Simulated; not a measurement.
# As8Zn8, LDA: a self-consistent calculation at fixed positions

Program: an electronic-structure code (development build), plane waves with its own PAW datasets. The cell is a slab in vacuum. It was generated, and needn't be a real material.

## Input

Lengths are in Å, energies in eV and positions fractional. Keys for the starting density, mixing and convergence are left out.

```yaml
crystal:
  lattice:
    - [7.134356, 0.0, 0.0]
    - [0.002129, -5.670001, 0.0]
    - [0.0, 0.0, 20.9581927]
  atoms:
    - { symbol: As, position: [0.050003, 0.114537, 0.44830375] }
    - { symbol: As, position: [0.930885, 0.34168, 0.62705181] }
    - { symbol: As, position: [0.431177, 0.613754, 0.37697232] }
    - { symbol: As, position: [0.580946, 0.823519, 0.5505434] }
    - { symbol: As, position: [0.961621, 0.851318, 0.37185284] }
    - { symbol: As, position: [0.066732, 0.623849, 0.54828578] }
    - { symbol: As, position: [0.566469, 0.36597, 0.4407419] }
    - { symbol: As, position: [0.422489, 0.106986, 0.63236076] }
    - { symbol: Zn, position: [0.622299, 0.496445, 0.6455087] }
    - { symbol: Zn, position: [0.383933, 0.938062, 0.45933924] }
    - { symbol: Zn, position: [0.893058, 0.027159, 0.55161612] }
    - { symbol: Zn, position: [0.131726, 0.446365, 0.36401197] }
    - { symbol: Zn, position: [0.366646, 0.417166, 0.54439362] }
    - { symbol: Zn, position: [0.620321, 0.030777, 0.35392666] }
    - { symbol: Zn, position: [0.123609, 0.931163, 0.64607334] }
    - { symbol: Zn, position: [0.910823, 0.497376, 0.45221194] }
kpoints:
  mp_grid: { grid: [3, 3, 1], shift: [0.0, 0.0, 0.0] }
magnetization:
  spin_polarized: false
scf:
  occupations: { method: fermi_dirac }
hamiltonian:
  pseudopotentials: { kind: paw }
  xc: lda
basis:
  ecutwfc: 420
```

## Result

- Free energy: -64154.1204 eV per cell, -4009.6325 eV per atom (its zero depends on the PAW datasets)
- Energy extrapolated to zero smearing: -64154.0455 eV per cell
- Valence electrons: 216
- k-points at the start of the run: 5
- Spin: not polarised

Electrons near each atom are the smooth valence density's integral over a sphere (radii in Å: As 1.40, Zn 1.40). The spheres may overlap, only waves up to 11 Å⁻¹ are summed, and the values aren't ionic charges.

| Atom | Electrons |
|---|---|
| As 1 | 14.29 |
| As 2 | 14.07 |
| As 3 | 14.31 |
| As 4 | 14.02 |
| As 5 | 14.09 |
| As 6 | 14.13 |
| As 7 | 14.27 |
| As 8 | 14.01 |
| Zn 9 | 11.10 |
| Zn 10 | 11.25 |
| Zn 11 | 11.43 |
| Zn 12 | 11.26 |
| Zn 13 | 11.24 |
| Zn 14 | 10.99 |
| Zn 15 | 11.14 |
| Zn 16 | 11.49 |

Long-wave Fourier components of the smooth valence density, as its integral over the cell times exp(-iG·r), in electrons:

| h k l | d, Å | Re | Im |
|---|---|---|---|
| 0 0 1 | 20.958 | -173 | 0.47 |
| 0 0 2 | 10.479 | 71.7 | 1.11 |
| 1 0 0 | 7.134 | 4.01 | -4.16 |
| 0 0 3 | 6.986 | 21.9 | -3.96 |
| 1 0 1 | 6.754 | -4.98 | 3.76 |
| 1 0 -1 | 6.754 | -3.20 | 3.39 |
| 1 0 2 | 5.897 | 5.98 | -2.57 |
| 1 0 -2 | 5.897 | 1.71 | -1.63 |
| 0 1 0 | 5.670 | -1.46 | -2.07 |
| 0 1 1 | 5.473 | 12.8 | 3.94 |
| 0 1 -1 | 5.473 | -8.10 | -1.73 |
| 0 0 4 | 5.239 | -59.1 | 5.01 |
| 1 0 3 | 4.992 | -5.57 | 1.38 |
| 1 0 -3 | 4.992 | 0.67 | -0.34 |

This state isn't known to be the ground state.
